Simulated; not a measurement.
# Zn2P2Ce, PBE +U: a self-consistent calculation at fixed positions

Program: an electronic-structure code (development build), plane waves with its own PAW datasets. The cell is a known structure type with other elements put in, then strained and with its atoms displaced. It was generated, and needn't be a real material.

## Input

Lengths are in Å, energies in eV and positions fractional. Keys for the starting density, mixing and convergence are left out.

```yaml
crystal:
  lattice:
    - [2.196916, 3.559603, 0.059359]
    - [-1.952107, 3.418262, 0.095778]
    - [-0.060871, 0.149702, 7.067671]
  atoms:
    - { symbol: Zn, position: [0.332662, 0.3335, 0.637236] }
    - { symbol: Zn, position: [0.653068, 0.663068, 0.363784] }
    - { symbol: P, position: [0.339561, 0.329377, 0.261662] }
    - { symbol: P, position: [0.653172, 0.681041, 0.737415] }
    - { symbol: Ce, position: [0.983069, 0.993781, 0.997595] }
kpoints:
  mp_grid: { grid: [5, 5, 3], shift: [0.0, 0.0, 0.0] }
magnetization:
  spin_polarized: true
scf:
  occupations: { method: fermi_dirac, width: 0.0767 }
hamiltonian:
  pseudopotentials: { kind: paw }
  xc: pbe
  hubbard:
    projectors: all-electron-ortho-atomic
    sites: [{ species: Ce, l: f, u_eff: 5.67 }]
basis:
  ecutwfc: 420
```

## Result

- Free energy: -14727.5555 eV per cell, -2945.5111 eV per atom (its zero depends on the PAW datasets)
- Energy extrapolated to zero smearing: -14727.5343 eV per cell
- Valence electrons: 46
- k-points at the start of the run: 38
- Spin: collinear
- Total spin moment of the cell: about 1.2 μB

Electrons near each atom are the smooth valence density's integral over a sphere (radii in Å: Zn 1.40, P 1.39, Ce 1.40). The spheres may overlap, only waves up to 11 Å⁻¹ are summed, and the values aren't ionic charges. The spin moments are the program's own, from other spheres that don't overlap.

| Atom | Electrons | Spin moment, μB |
|---|---|---|
| Zn 1 | 11.32 | 0.00 |
| Zn 2 | 11.31 | 0.01 |
| P 3 | 4.64 | 0.00 |
| P 4 | 4.66 | 0.00 |
| Ce 5 | 9.31 | 1.04 |

Eigenvalues of the Hubbard occupation matrices (spin up; spin down):

- Ce 5 4f: 0.00 0.01 0.01 0.01 0.01 0.01 0.99; 0.00 0.00 0.00 0.00 0.01 0.01 0.01

Long-wave Fourier components of the smooth valence density, as its integral over the cell times exp(-iG·r), in electrons:

| h k l | d, Å | Re | Im |
|---|---|---|---|
| 0 0 1 | 7.062 | -5.29 | 0.19 |
| 1 0 0 | 3.673 | -6.71 | 0.15 |
| 0 0 2 | 3.531 | -1.74 | 0.17 |
| 1 1 0 | 3.480 | -4.93 | 0.41 |
| 0 1 0 | 3.455 | -5.68 | 0.20 |
| 1 0 1 | 3.267 | 19.1 | 1.28 |
| 1 0 -1 | 3.251 | 3.78 | 0.30 |
| 1 1 1 | 3.178 | 2.06 | 0.43 |
| 0 1 1 | 3.151 | 18.5 | 0.51 |
| 1 1 -1 | 3.068 | 18.0 | 1.64 |
| 0 1 -1 | 3.057 | 2.70 | -0.09 |
| 1 0 2 | 2.553 | -6.69 | 0.05 |
| 1 0 -2 | 2.538 | 18.2 | 0.97 |
| 1 1 2 | 2.535 | 18.5 | 1.27 |

This state isn't known to be the ground state. An open f shell has many self-consistent states, and a run often ends in a higher one.
